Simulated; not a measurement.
# Zn6Ge3La2, r2SCAN: a self-consistent calculation at fixed positions

Program: an electronic-structure code (development build), plane waves with its own PAW datasets. The cell is strained, with displaced atoms. It was generated, and needn't be a real material.

## Input

Lengths are in Å, energies in eV and positions fractional. Keys for the starting density, mixing and convergence are left out.

```yaml
crystal:
  lattice:
    - [7.779255, -0.015537, 0.080065]
    - [-3.903083, 6.648331, -0.065563]
    - [0.043098, -0.015869, 4.183525]
  atoms:
    - { symbol: Zn, position: [0.185729, 0.016738, 0.003495] }
    - { symbol: Zn, position: [0.824456, 0.810664, 0.002555] }
    - { symbol: Zn, position: [0.979771, 0.196355, 0.020875] }
    - { symbol: Ge, position: [0.381245, 0.014789, 0.535801] }
    - { symbol: Ge, position: [0.655993, 0.620204, 0.487736] }
    - { symbol: Ge, position: [0.998035, 0.36503, 0.500885] }
    - { symbol: La, position: [0.323536, 0.674663, 0.018453] }
    - { symbol: La, position: [0.671665, 0.330104, 0.994982] }
    - { symbol: Zn, position: [0.696465, 0.993942, 0.490648] }
    - { symbol: Zn, position: [0.31118, 0.281212, 0.487948] }
    - { symbol: Zn, position: [0.008123, 0.707974, 0.48322] }
kpoints:
  mp_grid: { grid: [3, 3, 4], shift: [0.5, 0.0, 0.0] }
magnetization:
  spin_polarized: false
scf:
  occupations: { method: fermi_dirac, width: 0.0125 }
  lower_state_search: "off"
hamiltonian:
  pseudopotentials: { kind: paw }
  xc: r2scan
basis:
  ecutwfc: 500
```

## Result

- Free energy: -45396.9516 eV per cell, -4126.9956 eV per atom (its zero depends on the PAW datasets)
- Energy extrapolated to zero smearing: -45396.9506 eV per cell
- Valence electrons: 136
- k-points at the start of the run: 19
- Spin: not polarised

Electrons near each atom are the smooth valence density's integral over a sphere (radii in Å: Zn 1.40, Ge 1.40, La 1.40). The spheres may overlap, only waves up to 11 Å⁻¹ are summed, and the values aren't ionic charges.

| Atom | Electrons |
|---|---|
| Zn 1 | 11.47 |
| Zn 2 | 11.46 |
| Zn 3 | 11.51 |
| Ge 4 | 13.24 |
| Ge 5 | 13.18 |
| Ge 6 | 13.23 |
| La 7 | 8.17 |
| La 8 | 8.25 |
| Zn 9 | 11.25 |
| Zn 10 | 11.30 |
| Zn 11 | 11.29 |

Long-wave Fourier components of the smooth valence density, as its integral over the cell times exp(-iG·r), in electrons:

| h k l | d, Å | Re | Im |
|---|---|---|---|
| 1 -1 0 | 6.723 | 8.28 | -5.03 |
| 1 0 0 | 6.700 | 11.8 | 2.74 |
| 0 1 0 | 6.640 | 11.5 | -3.00 |
| 0 0 1 | 4.183 | -21.4 | -2.82 |
| 2 -1 0 | 3.889 | -16.6 | 17.6 |
| 1 -2 0 | 3.854 | -16.4 | -12.9 |
| 1 1 0 | 3.841 | -19.1 | -13.0 |
| 1 -1 1 | 3.587 | 12.7 | 0.80 |
| 1 0 1 | 3.571 | 14.0 | -3.64 |
| 0 1 -1 | 3.551 | 9.61 | -1.86 |
| 0 1 1 | 3.527 | 11.1 | 2.76 |
| 1 0 -1 | 3.526 | 10.9 | 2.22 |
| 1 -1 -1 | 3.518 | 7.53 | 6.55 |
| 2 -2 0 | 3.362 | -6.50 | -13.3 |

This state isn't known to be the ground state.
